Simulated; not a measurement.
# I6C2H2, r2SCAN: a self-consistent calculation at fixed positions

Program: an electronic-structure code (development build), plane waves with its own PAW datasets. The cell is strained, with displaced atoms. It was generated, and needn't be a real material.

## Input

Lengths are in Å, energies in eV and positions fractional. Keys for the starting density, mixing and convergence are left out.

```yaml
crystal:
  lattice:
    - [3.430304, 5.852112, -0.060406]
    - [-3.581081, 5.939163, -0.059778]
    - [-0.000692, -0.0765, 7.712853]
  atoms:
    - { symbol: I, position: [0.352666, 0.686684, 0.99833] }
    - { symbol: I, position: [0.320875, 0.068429, 0.490033] }
    - { symbol: I, position: [0.94465, 0.361757, 0.020516] }
    - { symbol: I, position: [0.636686, 0.318699, 0.496876] }
    - { symbol: I, position: [0.699192, 0.947296, 0.013461] }
    - { symbol: I, position: [0.054166, 0.648433, 0.506281] }
    - { symbol: C, position: [0.679842, 0.66387, 0.079853] }
    - { symbol: C, position: [0.344789, 0.340888, 0.60127] }
    - { symbol: H, position: [0.687307, 0.637309, 0.258302] }
    - { symbol: H, position: [0.316234, 0.362883, 0.734583] }
kpoints:
  mp_grid: { grid: [3, 3, 3], shift: [0.5, 0.5, 0.0] }
magnetization:
  spin_polarized: false
scf:
  occupations: { method: fermi_dirac, width: 0.1345 }
  lower_state_search: "off"
hamiltonian:
  pseudopotentials: { kind: paw }
  xc: r2scan
basis:
  ecutwfc: 500
```

## Result

- Free energy: -45699.0761 eV per cell, -4569.9076 eV per atom (its zero depends on the PAW datasets)
- Energy extrapolated to zero smearing: -45699.0757 eV per cell
- Valence electrons: 112
- k-points at the start of the run: 14
- Spin: not polarised

Electrons near each atom are the smooth valence density's integral over a sphere (radii in Å: I 1.40, C 1.06, H 0.66). The spheres may overlap, only waves up to 11 Å⁻¹ are summed, and the values aren't ionic charges.

| Atom | Electrons |
|---|---|
| I 1 | 15.07 |
| I 2 | 15.12 |
| I 3 | 15.17 |
| I 4 | 15.15 |
| I 5 | 15.12 |
| I 6 | 15.08 |
| C 7 | 3.75 |
| C 8 | 3.98 |
| H 9 | 0.60 |
| H 10 | 0.92 |

Long-wave Fourier components of the smooth valence density, as its integral over the cell times exp(-iG·r), in electrons:

| h k l | d, Å | Re | Im |
|---|---|---|---|
| 0 0 1 | 7.712 | -0.06 | -3.37 |
| 0 1 0 | 6.093 | -7.55 | -0.46 |
| 1 0 0 | 5.959 | -5.70 | 0.40 |
| 1 1 0 | 5.893 | -5.16 | 3.29 |
| 0 1 -1 | 4.804 | -1.56 | 19.3 |
| 0 1 1 | 4.758 | 2.13 | 16.8 |
| 1 0 -1 | 4.740 | -3.22 | 18.1 |
| 1 1 -1 | 4.729 | 7.00 | -19.4 |
| 1 0 1 | 4.691 | 7.96 | 16.7 |
| 1 1 1 | 4.638 | -4.61 | -15.7 |
| 0 0 2 | 3.856 | 72.3 | -9.16 |
| 1 -1 0 | 3.505 | -23.4 | -1.52 |
| 1 2 0 | 3.465 | -29.6 | 3.56 |
| 2 1 0 | 3.391 | -20.3 | -0.25 |

This state isn't known to be the ground state.
